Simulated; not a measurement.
# Tl4Sn2Zn10, a composed functional: a self-consistent calculation at fixed positions

Program: an electronic-structure code (development build), plane waves with its own PAW datasets. The cell is a known structure type with other elements put in, at an estimated volume. It was generated, and needn't be a real material.

## Input

Lengths are in Å, energies in eV and positions fractional. Keys for the starting density, mixing and convergence are left out.

```yaml
crystal:
  lattice:
    - [4.392393, 0.0, 0.0]
    - [2.196197, -8.149235, 0.0]
    - [0.0, 0.0, -8.949845]
  atoms:
    - { symbol: Tl, position: [0.79598, 0.40804, 0.75] }
    - { symbol: Tl, position: [0.20402, 0.59196, 0.25] }
    - { symbol: Tl, position: [0.0, 0.0, 0.0] }
    - { symbol: Tl, position: [0.0, 0.0, 0.5] }
    - { symbol: Sn, position: [0.44534, 0.10932, 0.75] }
    - { symbol: Sn, position: [0.55466, 0.89068, 0.25] }
    - { symbol: Zn, position: [0.18592, 0.62816, 0.89153] }
    - { symbol: Zn, position: [0.81408, 0.37184, 0.39153] }
    - { symbol: Zn, position: [0.81408, 0.37184, 0.10847] }
    - { symbol: Zn, position: [0.18592, 0.62816, 0.60847] }
    - { symbol: Zn, position: [0.34439, 0.31122, 0.98261] }
    - { symbol: Zn, position: [0.65561, 0.68878, 0.48261] }
    - { symbol: Zn, position: [0.65561, 0.68878, 0.01739] }
    - { symbol: Zn, position: [0.34439, 0.31122, 0.51739] }
    - { symbol: Zn, position: [0.60514, 0.78972, 0.75] }
    - { symbol: Zn, position: [0.39486, 0.21028, 0.25] }
kpoints:
  mp_grid: { grid: [4, 3, 2], shift: [0.5, 0.0, 0.5] }
magnetization:
  spin_polarized: false
scf:
  occupations: { method: fermi_dirac, width: 0.065 }
  lower_state_search: "off"
hamiltonian:
  pseudopotentials: { kind: paw }
  xc: { exchange: r2scan, correlation: pbe }
basis:
  ecutwfc: 500
```

## Result

- Free energy: -91150.9953 eV per cell, -5696.9372 eV per atom (its zero depends on the PAW datasets)
- Energy extrapolated to zero smearing: -91150.9308 eV per cell
- Valence electrons: 200
- k-points at the start of the run: 6
- Spin: not polarised

Electrons near each atom are the smooth valence density's integral over a sphere (radii in Å: Tl 1.40, Sn 1.40, Zn 1.40). The spheres may overlap, only waves up to 11 Å⁻¹ are summed, and the values aren't ionic charges.

| Atom | Electrons |
|---|---|
| Tl 1 | 11.34 |
| Tl 2 | 11.34 |
| Tl 3 | 11.26 |
| Tl 4 | 11.26 |
| Sn 5 | 12.28 |
| Sn 6 | 12.28 |
| Zn 7 | 11.31 |
| Zn 8 | 11.31 |
| Zn 9 | 11.31 |
| Zn 10 | 11.31 |
| Zn 11 | 11.38 |
| Zn 12 | 11.38 |
| Zn 13 | 11.38 |
| Zn 14 | 11.38 |
| Zn 15 | 11.29 |
| Zn 16 | 11.29 |

Long-wave Fourier components of the smooth valence density, as its integral over the cell times exp(-iG·r), in electrons:

| h k l | d, Å | Re | Im |
|---|---|---|---|
| 0 1 0 | 8.149 | -19.1 | 0.00 |
| 0 1 1 | 6.026 | -9.22 | 0.00 |
| 0 1 -1 | 6.026 | 9.22 | 0.00 |
| 0 0 2 | 4.475 | 6.08 | 0.00 |
| 1 0 0 | 4.241 | -18.0 | 0.00 |
| 1 1 0 | 4.241 | -18.0 | 0.00 |
| 0 2 0 | 4.075 | -17.3 | 0.00 |
| 0 1 2 | 3.922 | -7.35 | 0.00 |
| 0 1 -2 | 3.922 | -7.35 | 0.00 |
| 1 0 1 | 3.833 | 3.81 | 0.00 |
| 1 0 -1 | 3.833 | -3.81 | 0.00 |
| 1 1 1 | 3.833 | -3.81 | 0.00 |
| 1 1 -1 | 3.833 | 3.81 | 0.00 |
| 0 2 1 | 3.708 | 15.1 | 0.00 |

This state isn't known to be the ground state.
